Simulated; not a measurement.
# Mn2Pt2Ge2, LDA with spin-orbit coupling: a self-consistent calculation at fixed positions

Program: an electronic-structure code (development build), plane waves with its own PAW datasets. The cell is a known structure type with other elements put in, then strained and with its atoms displaced. It was generated, and needn't be a real material.

## Input

Lengths are in Å, energies in eV and positions fractional. Keys for the starting density, mixing and convergence are left out.

```yaml
crystal:
  lattice:
    - [3.944088, -0.00096, -0.015939]
    - [-0.00096, 3.967017, 0.009763]
    - [-0.024161, 0.014799, 6.005292]
  atoms:
    - { symbol: Mn, position: [0.056779, 0.001563, 0.018259] }
    - { symbol: Mn, position: [0.498194, 0.560199, 0.01583] }
    - { symbol: Pt, position: [0.543082, 0.962108, 0.775622] }
    - { symbol: Pt, position: [0.02413, 0.49987, 0.260368] }
    - { symbol: Ge, position: [0.497956, 0.976937, 0.294797] }
    - { symbol: Ge, position: [0.989687, 0.435563, 0.699523] }
kpoints:
  mp_grid: { grid: [5, 5, 3], shift: [0.0, 0.5, 0.0] }
magnetization:
  noncollinear: true
  spin_orbit: true
scf:
  occupations: { method: fermi_dirac, width: 0.0259 }
hamiltonian:
  pseudopotentials: { kind: paw_fr }
  xc: lda
basis:
  ecutwfc: 420
```

## Result

- Free energy: -40669.4757 eV per cell, -6778.2459 eV per atom (its zero depends on the PAW datasets)
- Energy extrapolated to zero smearing: -40669.4695 eV per cell
- Valence electrons: 94
- k-points at the start of the run: 38
- Spin: spinor wavefunctions, with every site's spin moment under 0.01 μB

Electrons near each atom are the smooth valence density's integral over a sphere (radii in Å: Mn 1.40, Pt 1.40, Ge 1.40). The spheres may overlap, only waves up to 11 Å⁻¹ are summed, and the values aren't ionic charges.

| Atom | Electrons |
|---|---|
| Mn 1 | 15.16 |
| Mn 2 | 15.36 |
| Pt 3 | 17.28 |
| Pt 4 | 17.17 |
| Ge 5 | 13.10 |
| Ge 6 | 12.94 |

Long-wave Fourier components of the smooth valence density, as its integral over the cell times exp(-iG·r), in electrons:

| h k l | d, Å | Re | Im |
|---|---|---|---|
| 0 0 1 | 6.005 | 21.0 | -3.21 |
| 0 1 0 | 3.967 | 1.27 | 4.73 |
| 1 0 0 | 3.944 | -0.44 | -2.24 |
| 0 1 1 | 3.317 | 6.39 | 9.54 |
| 1 0 -1 | 3.309 | 2.47 | -0.07 |
| 0 1 -1 | 3.303 | 0.61 | 1.04 |
| 1 0 1 | 3.284 | -9.67 | -6.93 |
| 0 0 2 | 3.002 | -16.5 | -0.19 |
| 1 -1 0 | 2.798 | -18.1 | 11.2 |
| 1 1 0 | 2.796 | -18.8 | -11.0 |
| 1 -1 -1 | 2.545 | 26.1 | 0.02 |
| 1 1 -1 | 2.537 | 18.3 | -4.15 |
| 1 1 1 | 2.533 | 23.8 | -6.05 |
| 1 -1 1 | 2.527 | 16.7 | -0.40 |

A later search on this cell and these settings reached a state 35 meV per atom lower, so the state above isn't the ground state.
